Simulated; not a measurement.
# NaBa2ReO6, PBE with spin-orbit coupling: a self-consistent calculation at fixed positions

Program: an electronic-structure code (development build), plane waves with its own PAW datasets. The cell is strained, with displaced atoms. It was generated, and needn't be a real material.

## Input

Lengths are in Å, energies in eV and positions fractional. Keys for the starting density, mixing and convergence are left out.

```yaml
crystal:
  lattice:
    - [-0.015487, 4.131006, 4.215397]
    - [4.008052, 0.045834, 4.154076]
    - [4.04417, 4.105803, 0.009716]
  atoms:
    - { symbol: Na, position: [0.5271, 0.45948, 0.515988] }
    - { symbol: Ba, position: [0.292762, 0.248526, 0.24122] }
    - { symbol: Ba, position: [0.743231, 0.733106, 0.755948] }
    - { symbol: Re, position: [0.988021, 0.003, 0.000371] }
    - { symbol: O, position: [0.724749, 0.248293, 0.250464] }
    - { symbol: O, position: [0.236546, 0.770335, 0.199573] }
    - { symbol: O, position: [0.21048, 0.767048, 0.816809] }
    - { symbol: O, position: [0.789952, 0.213994, 0.776737] }
    - { symbol: O, position: [0.228324, 0.234689, 0.764798] }
    - { symbol: O, position: [0.782328, 0.75873, 0.220354] }
kpoints:
  mp_grid: { grid: [4, 4, 4], shift: [0.5, 0.0, 0.0] }
magnetization:
  noncollinear: true
  spin_orbit: true
scf:
  occupations: { method: gaussian, width: 0.0315 }
hamiltonian:
  pseudopotentials: { kind: paw_fr }
  xc: pbe
basis:
  ecutwfc: 420
```

## Result

- Free energy: -27700.8630 eV per cell, -2770.0863 eV per atom (its zero depends on the PAW datasets)
- Energy extrapolated to zero smearing: -27700.8630 eV per cell
- Valence electrons: 80
- k-points at the start of the run: 32
- Spin: spinor wavefunctions, with every site's spin moment under 0.01 μB

Electrons near each atom are the smooth valence density's integral over a sphere (radii in Å: Na 1.40, Ba 1.40, Re 1.40, O 0.95). The spheres may overlap, only waves up to 11 Å⁻¹ are summed, and the values aren't ionic charges.

| Atom | Electrons |
|---|---|
| Na 1 | 8.90 |
| Ba 2 | 7.41 |
| Ba 3 | 7.38 |
| Re 4 | 15.73 |
| O 5 | 5.71 |
| O 6 | 5.77 |
| O 7 | 5.91 |
| O 8 | 5.89 |
| O 9 | 5.70 |
| O 10 | 5.74 |

Long-wave Fourier components of the smooth valence density, as its integral over the cell times exp(-iG·r), in electrons:

| h k l | d, Å | Re | Im |
|---|---|---|---|
| 1 0 0 | 4.774 | 5.70 | 2.24 |
| 1 1 1 | 4.751 | 11.4 | 0.47 |
| 0 0 1 | 4.737 | 10.3 | 0.40 |
| 0 1 0 | 4.682 | 6.34 | -2.18 |
| 1 1 0 | 4.179 | 17.8 | 3.23 |
| 1 0 1 | 4.095 | 18.1 | 0.02 |
| 0 1 1 | 4.034 | 18.0 | 4.77 |
| 2 1 1 | 2.950 | 12.4 | 0.45 |
| 1 0 -1 | 2.921 | 13.0 | -4.87 |
| 0 1 -1 | 2.900 | 12.2 | 4.35 |
| 1 2 1 | 2.884 | 11.9 | 3.10 |
| 1 1 2 | 2.881 | 13.8 | 1.34 |
| 1 -1 0 | 2.866 | 11.8 | -4.63 |
| 2 1 0 | 2.527 | 0.19 | 1.21 |

This state isn't known to be the ground state.
